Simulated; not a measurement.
# Zr4S4Ge4, a composed functional: a self-consistent calculation at fixed positions

Program: an electronic-structure code (development build), plane waves with its own PAW datasets. The cell is a slab in vacuum. It was generated, and needn't be a real material.

## Input

Lengths are in Å, energies in eV and positions fractional. Keys for the starting density, mixing and convergence are left out.

```yaml
crystal:
  lattice:
    - [3.62255, 0.0, 0.0]
    - [0.092632, -3.477458, 0.0]
    - [0.0, 0.0, 23.170046]
  atoms:
    - { symbol: Zr, position: [0.527874, 0.050558, 0.130738] }
    - { symbol: Zr, position: [0.574756, 0.121366, 0.491963] }
    - { symbol: Zr, position: [0.012002, 0.58838, 0.299947] }
    - { symbol: Zr, position: [0.999589, 0.668211, 0.631522] }
    - { symbol: S, position: [0.490159, 0.972174, 0.265134] }
    - { symbol: S, position: [0.335425, 0.160689, 0.59388] }
    - { symbol: S, position: [0.042302, 0.538744, 0.182901] }
    - { symbol: S, position: [0.936051, 0.651138, 0.508811] }
    - { symbol: Ge, position: [0.033167, 0.003287, 0.051006] }
    - { symbol: Ge, position: [0.957644, 0.165368, 0.393782] }
    - { symbol: Ge, position: [0.444513, 0.594875, 0.058009] }
    - { symbol: Ge, position: [0.55112, 0.584294, 0.388713] }
kpoints:
  mp_grid: { grid: [5, 5, 1], shift: [0.0, 0.5, 0.0] }
magnetization:
  spin_polarized: false
scf:
  occupations: { method: gaussian, width: 0.0143 }
  lower_state_search: "off"
hamiltonian:
  pseudopotentials: { kind: paw }
  xc: { exchange: pbe, correlation: lyp }
basis:
  ecutwfc: 420
```

## Result

- Free energy: -37521.1159 eV per cell, -3126.7597 eV per atom (its zero depends on the PAW datasets)
- Energy extrapolated to zero smearing: -37521.1146 eV per cell
- Valence electrons: 128
- k-points at the start of the run: 13
- Spin: not polarised

Electrons near each atom are the smooth valence density's integral over a sphere (radii in Å: Zr 1.40, S 1.32, Ge 1.40). The spheres may overlap, only waves up to 11 Å⁻¹ are summed, and the values aren't ionic charges.

| Atom | Electrons |
|---|---|
| Zr 1 | 10.38 |
| Zr 2 | 10.67 |
| Zr 3 | 10.34 |
| Zr 4 | 10.28 |
| S 5 | 5.62 |
| S 6 | 5.81 |
| S 7 | 5.44 |
| S 8 | 5.96 |
| Ge 9 | 13.62 |
| Ge 10 | 13.67 |
| Ge 11 | 13.79 |
| Ge 12 | 13.66 |

Long-wave Fourier components of the smooth valence density, as the integral over the cell of the density times exp(-iG·r), in electrons:

| h k l | d, Å | Re | Im |
|---|---|---|---|
| 0 0 1 | 23.170 | -19.7 | -46.3 |
| 0 0 2 | 11.585 | 25.3 | -14.4 |
| 0 0 3 | 7.723 | 15.9 | -28.2 |
| 0 0 4 | 5.793 | -19.3 | -20.2 |
| 0 0 5 | 4.634 | 3.92 | -18.5 |
| 0 0 6 | 3.862 | -9.81 | -12.6 |
| 1 0 0 | 3.621 | 2.66 | 1.53 |
| 1 0 1 | 3.578 | -2.18 | -7.92 |
| 1 0 -1 | 3.578 | -8.24 | -15.7 |
| 0 1 0 | 3.478 | 0.38 | 5.89 |
| 1 0 2 | 3.456 | -18.3 | 3.36 |
| 1 0 -2 | 3.456 | 4.94 | -0.78 |
| 0 1 1 | 3.439 | 6.86 | 7.33 |
| 0 1 -1 | 3.439 | 7.11 | 5.42 |

This state isn't known to be the ground state.
